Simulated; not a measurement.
# Ir2BaIn9, r2SCAN with spin-orbit coupling: a self-consistent calculation at fixed positions

Program: an electronic-structure code (development build), plane waves with its own PAW datasets. The cell is strained, with displaced atoms. It was generated, and needn't be a real material.

## Input

Lengths are in Å, energies in eV and positions fractional. Keys for the starting density, mixing and convergence are left out.

```yaml
crystal:
  lattice:
    - [4.496819, 7.936409, -0.093606]
    - [-4.251945, 7.795031, -0.084745]
    - [-0.004273, -0.04965, 4.296252]
  atoms:
    - { symbol: Ir, position: [0.664426, 0.669264, 0.991276] }
    - { symbol: Ir, position: [0.355391, 0.341793, 0.998644] }
    - { symbol: Ba, position: [0.986745, 0.013784, 0.0497] }
    - { symbol: In, position: [0.418057, 0.784895, 0.458238] }
    - { symbol: In, position: [0.213728, 0.195356, 0.494088] }
    - { symbol: In, position: [0.786482, 0.410995, 0.494932] }
    - { symbol: In, position: [0.574034, 0.224247, 0.527734] }
    - { symbol: In, position: [0.806127, 0.761649, 0.493993] }
    - { symbol: In, position: [0.215671, 0.59126, 0.491915] }
    - { symbol: In, position: [0.010203, 0.506587, 0.985891] }
    - { symbol: In, position: [0.488136, 0.493087, 0.043522] }
    - { symbol: In, position: [0.501257, 0.998893, 0.001611] }
kpoints:
  mp_grid: { grid: [3, 3, 4], shift: [0.0, 0.0, 0.0] }
magnetization:
  noncollinear: true
  spin_orbit: true
scf:
  occupations: { method: gaussian, width: 0.0311 }
hamiltonian:
  pseudopotentials: { kind: paw_fr }
  xc: r2scan
basis:
  ecutwfc: 500
```

## Result

- Free energy: -80221.3652 eV per cell, -6685.1138 eV per atom (its zero depends on the PAW datasets)
- Energy extrapolated to zero smearing: -80221.3640 eV per cell
- Valence electrons: 161
- k-points at the start of the run: 19
- Spin: spinor wavefunctions, with every site's spin moment under 0.01 μB

Electrons near each atom are the smooth valence density's integral over a sphere (radii in Å: Ir 1.40, Ba 1.40, In 1.40). The spheres may overlap, only waves up to 11 Å⁻¹ are summed, and the values aren't ionic charges.

| Atom | Electrons |
|---|---|
| Ir 1 | 16.08 |
| Ir 2 | 16.34 |
| Ba 3 | 7.32 |
| In 4 | 11.49 |
| In 5 | 11.42 |
| In 6 | 11.46 |
| In 7 | 11.55 |
| In 8 | 11.49 |
| In 9 | 11.51 |
| In 10 | 11.55 |
| In 11 | 11.94 |
| In 12 | 11.66 |

Long-wave Fourier components of the smooth valence density, as its integral over the cell times exp(-iG·r), in electrons:

| h k l | d, Å | Re | Im |
|---|---|---|---|
| 1 1 0 | 7.861 | -22.4 | 2.24 |
| 1 0 0 | 7.748 | -30.2 | -0.69 |
| 0 1 0 | 7.542 | -30.3 | 0.57 |
| 2 1 0 | 4.560 | 13.8 | -4.91 |
| 1 2 0 | 4.434 | 13.5 | -10.0 |
| 1 -1 0 | 4.373 | 14.9 | -3.54 |
| 0 0 1 | 4.295 | 2.13 | -5.11 |
| 2 2 0 | 3.931 | -3.52 | 5.27 |
| 2 0 0 | 3.874 | 1.58 | 4.63 |
| 1 1 -1 | 3.806 | -7.45 | 8.92 |
| 1 0 -1 | 3.777 | -9.06 | -0.98 |
| 0 2 0 | 3.771 | -4.78 | -3.38 |
| 0 1 -1 | 3.748 | -11.7 | -0.17 |
| 1 0 1 | 3.737 | -14.1 | 2.38 |

This state isn't known to be the ground state.
